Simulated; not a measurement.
# K2CaC2O6, PBE: a self-consistent calculation at fixed positions

Program: an electronic-structure code (development build), plane waves with its own PAW datasets. The cell is disordered. It was generated, and needn't be a real material.

## Input

Lengths are in Å, energies in eV and positions fractional. Keys for the starting density, mixing and convergence are left out.

```yaml
crystal:
  lattice:
    - [5.998299, 0.269271, -0.364821]
    - [-0.023578, 5.09009, 0.08148]
    - [0.047148, -1.040762, 4.97397]
  atoms:
    - { symbol: K, position: [0.190423, 0.522758, 0.644485] }
    - { symbol: K, position: [0.695502, 0.212134, 0.540154] }
    - { symbol: Ca, position: [0.503057, 0.65926, 0.185275] }
    - { symbol: C, position: [0.778399, 0.049279, 0.018542] }
    - { symbol: C, position: [0.797779, 0.71217, 0.543714] }
    - { symbol: O, position: [0.499914, 0.187875, 0.978464] }
    - { symbol: O, position: [0.333337, 0.121531, 0.225702] }
    - { symbol: O, position: [0.564051, 0.769605, 0.750316] }
    - { symbol: O, position: [0.018539, 0.242589, 0.155084] }
    - { symbol: O, position: [0.223004, 0.071506, 0.883658] }
    - { symbol: O, position: [0.810189, 0.641204, 0.890625] }
kpoints:
  mp_grid: { grid: [3, 4, 4], shift: [0.5, 0.0, 0.5] }
magnetization:
  spin_polarized: false
scf:
  occupations: { method: fermi_dirac }
  lower_state_search: "off"
hamiltonian:
  pseudopotentials: { kind: paw }
  xc: pbe
basis:
  ecutwfc: 420
```

## Result

- Free energy: -8774.9912 eV per cell, -797.7265 eV per atom (its zero depends on the PAW datasets)
- Energy extrapolated to zero smearing: -8774.8509 eV per cell
- Valence electrons: 72
- k-points at the start of the run: 24
- Spin: not polarised

Electrons near each atom are the smooth valence density's integral over a sphere (radii in Å: K 1.40, Ca 1.40, C 1.06, O 0.95). The spheres may overlap, only waves up to 11 Å⁻¹ are summed, and the values aren't ionic charges.

| Atom | Electrons |
|---|---|
| K 1 | 7.92 |
| K 2 | 8.02 |
| Ca 3 | 8.48 |
| C 4 | 3.21 |
| C 5 | 3.32 |
| O 6 | 5.48 |
| O 7 | 5.42 |
| O 8 | 5.50 |
| O 9 | 5.36 |
| O 10 | 5.32 |
| O 11 | 5.43 |

Long-wave Fourier components of the smooth valence density, as its integral over the cell times exp(-iG·r), in electrons:

| h k l | d, Å | Re | Im |
|---|---|---|---|
| 1 0 0 | 6.002 | -11.2 | 3.45 |
| 0 1 0 | 4.997 | 1.22 | -4.16 |
| 0 0 1 | 4.983 | 9.24 | 4.08 |
| 1 0 -1 | 3.938 | 0.59 | -5.37 |
| 0 1 -1 | 3.914 | 15.2 | 1.06 |
| 1 1 0 | 3.895 | -9.84 | -6.20 |
| 1 -1 0 | 3.788 | 3.40 | 3.30 |
| 1 0 1 | 3.738 | -6.14 | -0.64 |
| 1 1 -1 | 3.379 | 1.60 | -4.42 |
| 0 1 1 | 3.238 | -0.59 | -5.30 |
| 1 -1 1 | 3.187 | 10.3 | -8.35 |
| 2 0 0 | 3.001 | -3.46 | -3.64 |
| 1 -1 -1 | 2.869 | 5.69 | -1.61 |
| 1 1 1 | 2.831 | -11.8 | -12.4 |

This state isn't known to be the ground state.
